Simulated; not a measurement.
# NiKNa2O2, r2SCAN0: a self-consistent calculation at fixed positions

Program: an electronic-structure code (development build), plane waves with its own PAW datasets. The cell is a crystal's, with a point defect. It was generated, and needn't be a real material.

## Input

Lengths are in Å, energies in eV and positions fractional. Keys for the starting density, mixing and convergence are left out.

```yaml
crystal:
  lattice:
    - [0.00965, 4.265267, 0.092679]
    - [4.293626, 0.00965, 0.019741]
    - [2.126794, 2.020822, -5.396031]
  atoms:
    - { symbol: Ni, position: [0.997628, 0.998345, 0.990973], spin: 2.0 }
    - { symbol: K, position: [0.579383, 0.600579, 0.826992] }
    - { symbol: Na, position: [0.25162, 0.748032, 0.476882] }
    - { symbol: Na, position: [0.749671, 0.264954, 0.462479] }
    - { symbol: O, position: [0.833847, 0.818144, 0.338468] }
    - { symbol: O, position: [0.158537, 0.181609, 0.68418] }
kpoints:
  mp_grid: { grid: [3, 3, 2], shift: [0, 0, 0] }
magnetization:
  spin_polarized: true
scf:
  occupations: { method: cold, width: 0.0697 }
hamiltonian:
  pseudopotentials: { kind: paw }
  xc: r2scan0
basis:
  ecutwfc: 500
```

## Result

The hybrid ran on the mesh above. Its free energy and density were then corrected to a 5×5×4 mesh, by adding the change that an r2SCAN run showed between the two meshes.

- Free energy: -11500.0542 eV per cell, -1916.6757 eV per atom (its zero depends on the PAW datasets)
- Valence electrons: 57
- k-points at the start of the run: 10
- Spin: collinear
- Total spin moment of the cell: about 1.0 μB

Electrons near each atom are the smooth valence density's integral over a sphere (radii in Å: Ni 1.38, K 1.40, Na 1.40, O 0.95). The spheres may overlap, only waves up to 11 Å⁻¹ are summed, and the values aren't ionic charges. The spin moments are the program's own, from other spheres that don't overlap.

| Atom | Electrons | Spin moment, μB |
|---|---|---|
| Ni 1 | 18.30 | 0.92 |
| K 2 | 7.89 | -0.01 |
| Na 3 | 8.51 | 0.00 |
| Na 4 | 8.47 | 0.00 |
| O 5 | 5.69 | 0.04 |
| O 6 | 5.76 | 0.06 |

Long-wave Fourier components of the smooth valence density, as its integral over the cell times exp(-iG·r), in electrons:

| h k l | d, Å | Re | Im |
|---|---|---|---|
| 0 0 1 | 5.448 | -1.32 | 4.66 |
| 1 0 0 | 4.029 | 15.3 | 3.40 |
| 0 1 0 | 4.007 | 13.8 | 3.93 |
| 0 1 1 | 3.982 | 16.1 | -2.20 |
| 1 0 1 | 3.913 | 16.1 | -2.50 |
| 1 1 1 | 3.031 | 14.5 | -1.47 |
| 1 -1 0 | 3.018 | 14.3 | 0.45 |
| 1 0 -1 | 2.825 | 3.99 | 3.48 |
| 0 1 -1 | 2.785 | 6.29 | 3.13 |
| 0 1 2 | 2.761 | 4.74 | -1.66 |
| 0 0 2 | 2.724 | 17.5 | 10.8 |
| 1 0 2 | 2.708 | 3.68 | -2.32 |
| 1 1 0 | 2.692 | 22.7 | -4.48 |
| 1 -1 -1 | 2.668 | 24.8 | -6.58 |

This state isn't known to be the ground state.
